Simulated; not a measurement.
# Nb, a composed functional: a self-consistent calculation at fixed positions

Program: an electronic-structure code (development build), plane waves with its own PAW datasets. The system is an isolated atom, molecule or cluster in a periodic box.

## Input

Lengths are in Å, energies in eV and positions fractional. Keys for the starting density, mixing and convergence are left out.

```yaml
crystal:
  lattice:
    - [10.096014, 0.0, 0.0]
    - [0.0, 10.096014, 0.0]
    - [0.0, 0.0, 10.096014]
  atoms:
    - { symbol: Nb, position: [0.5, 0.5, 0.5], spin: 5.0 }
kpoints:
  mp_grid: { grid: [1, 1, 1], shift: [0.0, 0.0, 0.0] }
magnetization:
  spin_polarized: true
scf:
  occupations: { method: gaussian, width: 0.0285 }
hamiltonian:
  pseudopotentials: { kind: paw }
  xc: { exchange: { rpw86: 0.64, b88: 0.36 }, correlation: lyp }
basis:
  ecutwfc: 420
```

## Result

- Free energy: -4575.1040 eV per cell, -4575.1040 eV per atom (its zero depends on the PAW datasets)
- Energy extrapolated to zero smearing: -4575.0969 eV per cell
- Valence electrons: 13
- k-points at the start of the run: 1 (the crystal's symmetry wasn't imposed)
- Spin: collinear
- Total spin moment of the cell: about 4.4 μB

Electrons near each atom are the smooth valence density's integral over a sphere (radii in Å: Nb 1.40). The spheres may overlap, only waves up to 11 Å⁻¹ are summed, and the values aren't ionic charges. The spin moments are the program's own, from other spheres that don't overlap.

| Atom | Electrons | Spin moment, μB |
|---|---|---|
| Nb 1 | 10.98 | 4.38 |

Long-wave Fourier components of the smooth valence density, as its integral over the cell times exp(-iG·r), in electrons:

| h k l | d, Å | Re | Im |
|---|---|---|---|
| 0 0 1 | 10.096 | -12.1 | 0.00 |
| 0 1 0 | 10.096 | -12.1 | 0.00 |
| 1 0 0 | 10.096 | -12.1 | 0.00 |
| 0 1 1 | 7.139 | 11.3 | 0.00 |
| 0 1 -1 | 7.139 | 11.2 | 0.00 |
| 1 0 1 | 7.139 | 11.3 | 0.00 |
| 1 0 -1 | 7.139 | 11.2 | 0.00 |
| 1 1 0 | 7.139 | 11.3 | 0.00 |
| 1 -1 0 | 7.139 | 11.2 | 0.00 |
| 1 1 1 | 5.829 | -10.6 | 0.00 |
| 1 1 -1 | 5.829 | -10.6 | 0.00 |
| 1 -1 1 | 5.829 | -10.5 | 0.00 |
| 1 -1 -1 | 5.829 | -10.5 | 0.00 |
| 0 0 2 | 5.048 | 9.92 | 0.00 |

This state isn't known to be the ground state.
